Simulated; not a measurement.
# MgYb, PBE0: a self-consistent calculation at fixed positions

Program: an electronic-structure code (development build), plane waves with its own PAW datasets. The cell is a known structure type with other elements put in, at an estimated volume. It was generated, and needn't be a real material.

## Input

Lengths are in Å, energies in eV and positions fractional. Keys for the starting density, mixing and convergence are left out.

```yaml
crystal:
  lattice:
    - [3.698835, 0.0, 0.0]
    - [0.0, 3.698835, 0.0]
    - [0.0, 0.0, 3.698835]
  atoms:
    - { symbol: Mg, position: [0.5, 0.5, 0.5] }
    - { symbol: Yb, position: [0.0, 0.0, 0.0] }
kpoints:
  mp_grid: { grid: [3, 3, 3], shift: [0, 0, 0] }
magnetization:
  spin_polarized: false
scf:
  occupations: { method: fermi_dirac }
hamiltonian:
  pseudopotentials: { kind: paw }
  xc: pbe0
basis:
  ecutwfc: 420
```

## Result

The hybrid ran on the mesh above. Its free energy and density were then corrected to a 5×5×5 mesh, by adding the change that a PBE run showed between the two meshes.

- Free energy: -15715.5663 eV per cell, -7857.7832 eV per atom (its zero depends on the PAW datasets)
- Valence electrons: 34
- k-points at the start of the run: 4
- Spin: not polarised

Electrons near each atom are the smooth valence density's integral over a sphere (radii in Å: Mg 1.40, Yb 1.40). The spheres may overlap, only waves up to 11 Å⁻¹ are summed, and the values aren't ionic charges.

| Atom | Electrons |
|---|---|
| Mg 1 | 8.99 |
| Yb 2 | 22.15 |

Long-wave Fourier components of the smooth valence density, as its integral over the cell times exp(-iG·r), in electrons:

| h k l | d, Å | Re | Im |
|---|---|---|---|
| 0 0 1 | 3.699 | 10.6 | 0.00 |
| 0 1 0 | 3.699 | 10.6 | 0.00 |
| 1 0 0 | 3.699 | 10.6 | 0.00 |
| 0 1 1 | 2.615 | 21.8 | 0.00 |
| 0 1 -1 | 2.615 | 21.8 | 0.00 |
| 1 0 1 | 2.615 | 21.8 | 0.00 |
| 1 0 -1 | 2.615 | 21.8 | 0.00 |
| 1 1 0 | 2.615 | 21.8 | 0.00 |
| 1 -1 0 | 2.615 | 21.8 | 0.00 |
| 1 1 1 | 2.135 | 6.97 | 0.00 |
| 1 1 -1 | 2.135 | 6.97 | 0.00 |
| 1 -1 1 | 2.135 | 6.97 | 0.00 |
| 1 -1 -1 | 2.135 | 6.97 | 0.00 |
| 0 0 2 | 1.849 | 16.5 | 0.00 |

A later search on this cell and these settings reached a state 24 meV per atom lower, so the state above isn't the ground state.
